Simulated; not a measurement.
# N2Bi2F2Ca2, a composed functional: a self-consistent calculation at fixed positions

Program: an electronic-structure code (development build), plane waves with its own PAW datasets. The cell is a known structure type with other elements put in, at an estimated volume. It was generated, and needn't be a real material.

## Input

Lengths are in Å, energies in eV and positions fractional. Keys for the starting density, mixing and convergence are left out.

```yaml
crystal:
  lattice:
    - [2.656679, 2.656679, 0.0]
    - [2.656679, -2.656679, 0.0]
    - [0.0, 0.0, -13.471743]
  atoms:
    - { symbol: "N", position: [0.25, 0.25, 0.0] }
    - { symbol: "N", position: [0.75, 0.75, 0.0] }
    - { symbol: Bi, position: [0.25, 0.75, 0.9051] }
    - { symbol: Bi, position: [0.75, 0.25, 0.0949] }
    - { symbol: F, position: [0.25, 0.25, 0.5] }
    - { symbol: F, position: [0.75, 0.75, 0.5] }
    - { symbol: Ca, position: [0.25, 0.75, 0.5994] }
    - { symbol: Ca, position: [0.75, 0.25, 0.4006] }
kpoints:
  mp_grid: { grid: [5, 5, 2], shift: [0.5, 0.5, 0.0] }
magnetization:
  spin_polarized: false
scf:
  occupations: { method: fermi_dirac, width: 0.0526 }
  lower_state_search: "off"
hamiltonian:
  pseudopotentials: { kind: paw }
  xc: { exchange: { b88: 0.33, pbe: 0.67 }, correlation: lda }
basis:
  ecutwfc: 420
```

## Result

- Free energy: -31118.0617 eV per cell, -3889.7577 eV per atom (its zero depends on the PAW datasets)
- Energy extrapolated to zero smearing: -31118.0431 eV per cell
- Valence electrons: 74
- k-points at the start of the run: 12
- Spin: not polarised

Electrons near each atom are the smooth valence density's integral over a sphere (radii in Å: N 1.02, Bi 1.40, F 0.96, Ca 1.40). The spheres may overlap, only waves up to 11 Å⁻¹ are summed, and the values aren't ionic charges.

| Atom | Electrons |
|---|---|
| N 1 | 4.88 |
| N 2 | 4.88 |
| Bi 3 | 12.91 |
| Bi 4 | 12.91 |
| F 5 | 6.77 |
| F 6 | 6.77 |
| Ca 7 | 8.46 |
| Ca 8 | 8.46 |

Long-wave Fourier components of the smooth valence density, as its integral over the cell times exp(-iG·r), in electrons:

| h k l | d, Å | Re | Im |
|---|---|---|---|
| 0 0 1 | 13.472 | 4.36 | 0.00 |
| 0 0 2 | 6.736 | 37.6 | 0.00 |
| 0 0 3 | 4.491 | -4.34 | 0.00 |
| 0 1 1 | 3.619 | -18.0 | 0.00 |
| 0 1 -1 | 3.619 | 18.0 | 0.00 |
| 1 0 1 | 3.619 | 18.0 | 0.00 |
| 1 0 -1 | 3.619 | -18.0 | 0.00 |
| 0 0 4 | 3.368 | -3.26 | 0.00 |
| 0 1 2 | 3.281 | -4.82 | 0.00 |
| 0 1 -2 | 3.281 | 4.82 | 0.00 |
| 1 0 2 | 3.281 | 4.82 | 0.00 |
| 1 0 -2 | 3.281 | -4.82 | 0.00 |
| 0 1 3 | 2.882 | -25.2 | 0.00 |
| 0 1 -3 | 2.882 | 25.2 | 0.00 |

This state isn't known to be the ground state.
